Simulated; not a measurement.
# ZnBa2, a composed functional: a self-consistent calculation at fixed positions

Program: an electronic-structure code (development build), plane waves with its own PAW datasets. The cell is a known structure type with other elements put in, at an estimated volume. It was generated, and needn't be a real material.

## Input

Lengths are in Å, energies in eV and positions fractional. Keys for the starting density, mixing and convergence are left out.

```yaml
crystal:
  lattice:
    - [0.0, 4.073479, 0.0]
    - [4.073479, 0.0, 0.0]
    - [2.03674, 2.03674, -7.246826]
  atoms:
    - { symbol: Zn, position: [0.0, 0.0, 0.0] }
    - { symbol: Ba, position: [0.37, 0.37, 0.26] }
    - { symbol: Ba, position: [0.63, 0.63, 0.74] }
kpoints:
  mp_grid: { grid: [3, 3, 2], shift: [0, 0, 0] }
magnetization:
  spin_polarized: false
scf:
  occupations: { method: fermi_dirac, width: 0.0236 }
hamiltonian:
  pseudopotentials: { kind: paw }
  xc: { exchange: pbe, correlation: pbe, exx: { coeff: 0.227 } }
basis:
  ecutwfc: 420
```

## Result

The hybrid ran on the mesh above. Its free energy and density were then corrected to a 5×5×3 mesh, by adding the change that a PBE run showed between the two meshes.

- Free energy: -15225.0935 eV per cell, -5075.0312 eV per atom (its zero depends on the PAW datasets)
- Valence electrons: 32
- k-points at the start of the run: 8
- Spin: not polarised

Electrons near each atom are the smooth valence density's integral over a sphere (radii in Å: Zn 1.40, Ba 1.40). The spheres may overlap, only waves up to 11 Å⁻¹ are summed, and the values aren't ionic charges.

| Atom | Electrons |
|---|---|
| Zn 1 | 11.05 |
| Ba 2 | 7.36 |
| Ba 3 | 7.36 |

Long-wave Fourier components of the smooth valence density, as its integral over the cell times exp(-iG·r), in electrons:

| h k l | d, Å | Re | Im |
|---|---|---|---|
| 0 0 1 | 7.247 | 10.2 | 0.00 |
| 0 1 0 | 3.921 | 2.78 | 0.00 |
| 0 1 1 | 3.921 | 2.79 | 0.00 |
| 1 0 0 | 3.921 | 2.78 | 0.00 |
| 1 0 1 | 3.921 | 2.79 | 0.00 |
| 0 0 2 | 3.623 | 0.29 | 0.00 |
| 0 1 2 | 3.114 | 14.1 | 0.00 |
| 0 1 -1 | 3.114 | 14.1 | 0.00 |
| 1 0 2 | 3.114 | 14.1 | 0.00 |
| 1 0 -1 | 3.114 | 14.1 | 0.00 |
| 1 1 1 | 2.880 | 14.6 | 0.00 |
| 1 -1 0 | 2.880 | 14.5 | 0.00 |
| 1 1 0 | 2.677 | 7.38 | 0.00 |
| 1 1 2 | 2.677 | 7.44 | 0.00 |

This state isn't known to be the ground state.
